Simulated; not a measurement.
# Pb2W2O8, PBE with spin-orbit coupling: a self-consistent calculation at fixed positions

Program: an electronic-structure code (development build), plane waves with its own PAW datasets. The cell is a known structure type with other elements put in, at an estimated volume. It was generated, and needn't be a real material.

## Input

Lengths are in Å, energies in eV and positions fractional. Keys for the starting density, mixing and convergence are left out.

```yaml
crystal:
  lattice:
    - [5.062224, 0.0, 0.0]
    - [0.0, 6.127933, 0.0]
    - [-0.086397, 0.0, 5.322559]
  atoms:
    - { symbol: Pb, position: [0.5, 0.675, 0.25] }
    - { symbol: Pb, position: [0.5, 0.325, 0.75] }
    - { symbol: W, position: [0.0, 0.1818, 0.25] }
    - { symbol: W, position: [0.0, 0.8182, 0.75] }
    - { symbol: O, position: [0.22, 0.106, 0.935] }
    - { symbol: O, position: [0.78, 0.106, 0.565] }
    - { symbol: O, position: [0.78, 0.894, 0.065] }
    - { symbol: O, position: [0.22, 0.894, 0.435] }
    - { symbol: O, position: [0.255, 0.377, 0.401] }
    - { symbol: O, position: [0.745, 0.377, 0.099] }
    - { symbol: O, position: [0.745, 0.623, 0.599] }
    - { symbol: O, position: [0.255, 0.623, 0.901] }
kpoints:
  mp_grid: { grid: [4, 3, 4], shift: [0.5, 0.5, 0.5] }
magnetization:
  noncollinear: true
  spin_orbit: true
scf:
  occupations: { method: fermi_dirac }
hamiltonian:
  pseudopotentials: { kind: paw_fr }
  xc: pbe
basis:
  ecutwfc: 420
```

## Result

- Free energy: -49245.8599 eV per cell, -4103.8217 eV per atom (its zero depends on the PAW datasets)
- Energy extrapolated to zero smearing: -49245.8252 eV per cell
- Valence electrons: 104
- k-points at the start of the run: 16
- Spin: spinor wavefunctions, with every site's spin moment under 0.01 μB

Electrons near each atom are the smooth valence density's integral over a sphere (radii in Å: Pb 1.40, W 1.40, O 0.95). The spheres may overlap, only waves up to 11 Å⁻¹ are summed, and the values aren't ionic charges.

| Atom | Electrons |
|---|---|
| Pb 1 | 12.15 |
| Pb 2 | 12.15 |
| W 3 | 12.52 |
| W 4 | 12.52 |
| O 5 | 5.64 |
| O 6 | 5.64 |
| O 7 | 5.64 |
| O 8 | 5.64 |
| O 9 | 5.68 |
| O 10 | 5.68 |
| O 11 | 5.68 |
| O 12 | 5.68 |

Long-wave Fourier components of the smooth valence density, as the integral over the cell of the density times exp(-iG·r), in electrons:

| h k l | d, Å | Re | Im |
|---|---|---|---|
| 0 1 0 | 6.128 | 0.61 | 0.00 |
| 1 0 0 | 5.062 | 3.04 | 0.00 |
| 0 1 1 | 4.018 | -3.14 | 0.00 |
| 0 1 -1 | 4.018 | 3.14 | 0.00 |
| 1 1 0 | 3.902 | 19.3 | 0.00 |
| 1 -1 0 | 3.902 | 19.3 | 0.00 |
| 1 1 -1 | 3.166 | 26.7 | 0.00 |
| 1 -1 -1 | 3.166 | -26.7 | 0.00 |
| 1 1 1 | 3.129 | -26.1 | 0.00 |
| 1 -1 1 | 3.129 | 26.1 | 0.00 |
| 0 2 0 | 3.064 | -13.8 | 0.00 |
| 0 0 2 | 2.661 | -9.01 | 0.00 |
| 0 2 1 | 2.655 | -4.09 | 0.00 |
| 0 2 -1 | 2.655 | 4.09 | 0.00 |

This state isn't known to be the ground state.
